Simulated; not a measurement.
# GdAgRb2Br6, r2SCAN: a self-consistent calculation at fixed positions

Program: an electronic-structure code (development build), plane waves with its own PAW datasets. The cell is a known structure type with other elements put in, at an estimated volume. It was generated, and needn't be a real material.

## Input

Lengths are in Å, energies in eV and positions fractional. Keys for the starting density, mixing and convergence are left out.

```yaml
crystal:
  lattice:
    - [0.0, 5.7315506, 5.7315506]
    - [5.7315506, 0.0, 5.7315506]
    - [5.7315506, 5.7315506, 0.0]
  atoms:
    - { symbol: Gd, position: [0.0, 0.0, 0.0], spin: 7.0 }
    - { symbol: Ag, position: [0.5, 0.5, 0.5] }
    - { symbol: Rb, position: [0.25, 0.25, 0.25] }
    - { symbol: Rb, position: [0.75, 0.75, 0.75] }
    - { symbol: Br, position: [0.752985641, 0.247014359, 0.247014359] }
    - { symbol: Br, position: [0.247014359, 0.752985641, 0.752985641] }
    - { symbol: Br, position: [0.247014359, 0.752985641, 0.247014359] }
    - { symbol: Br, position: [0.752985641, 0.247014359, 0.752985641] }
    - { symbol: Br, position: [0.247014359, 0.247014359, 0.752985641] }
    - { symbol: Br, position: [0.752985641, 0.752985641, 0.247014359] }
kpoints:
  mp_grid: { grid: [3, 3, 3], shift: [0.0, 0.0, 0.0] }
magnetization:
  spin_polarized: true
scf:
  occupations: { method: fermi_dirac, width: 0.0113 }
hamiltonian:
  pseudopotentials: { kind: paw }
  xc: r2scan
basis:
  ecutwfc: 500
```

## Result

- Free energy: -40280.7892 eV per cell, -4028.0789 eV per atom (its zero depends on the PAW datasets)
- Energy extrapolated to zero smearing: -40280.7892 eV per cell
- Valence electrons: 97
- k-points at the start of the run: 4
- Spin: collinear
- Total spin moment of the cell: about 7.0 μB

Electrons near each atom are the smooth valence density's integral over a sphere (radii in Å: Gd 1.40, Ag 1.40, Rb 1.40, Br 1.40). The spheres may overlap, only waves up to 11 Å⁻¹ are summed, and the values aren't ionic charges. The spin moments are the program's own, from other spheres that don't overlap.

| Atom | Electrons | Spin moment, μB |
|---|---|---|
| Gd 1 | 15.57 | 6.97 |
| Ag 2 | 17.83 | 0.00 |
| Rb 3 | 7.42 | 0.00 |
| Rb 4 | 7.42 | 0.00 |
| Br 5 | 6.12 | -0.01 |
| Br 6 | 6.12 | -0.01 |
| Br 7 | 6.12 | -0.01 |
| Br 8 | 6.12 | -0.01 |
| Br 9 | 6.12 | -0.01 |
| Br 10 | 6.12 | -0.01 |

Long-wave Fourier components of the smooth valence density, as its integral over the cell times exp(-iG·r), in electrons:

| h k l | d, Å | Re | Im |
|---|---|---|---|
| 1 1 1 | 6.618 | -1.11 | 0.00 |
| 0 0 1 | 6.618 | -1.11 | 0.00 |
| 0 1 0 | 6.618 | -1.11 | 0.00 |
| 1 0 0 | 6.618 | -1.11 | 0.00 |
| 0 1 1 | 5.732 | 29.0 | 0.00 |
| 1 0 1 | 5.732 | 29.0 | 0.00 |
| 1 1 0 | 5.732 | 29.0 | 0.00 |
| 1 1 2 | 4.053 | 30.0 | 0.00 |
| 1 -1 0 | 4.053 | 30.0 | 0.00 |
| 1 2 1 | 4.053 | 30.0 | 0.00 |
| 2 1 1 | 4.053 | 30.0 | 0.00 |
| 0 1 -1 | 4.053 | 30.0 | 0.00 |
| 1 0 -1 | 4.053 | 30.0 | 0.00 |
| 0 2 1 | 3.456 | -2.49 | 0.00 |

This state isn't known to be the ground state.
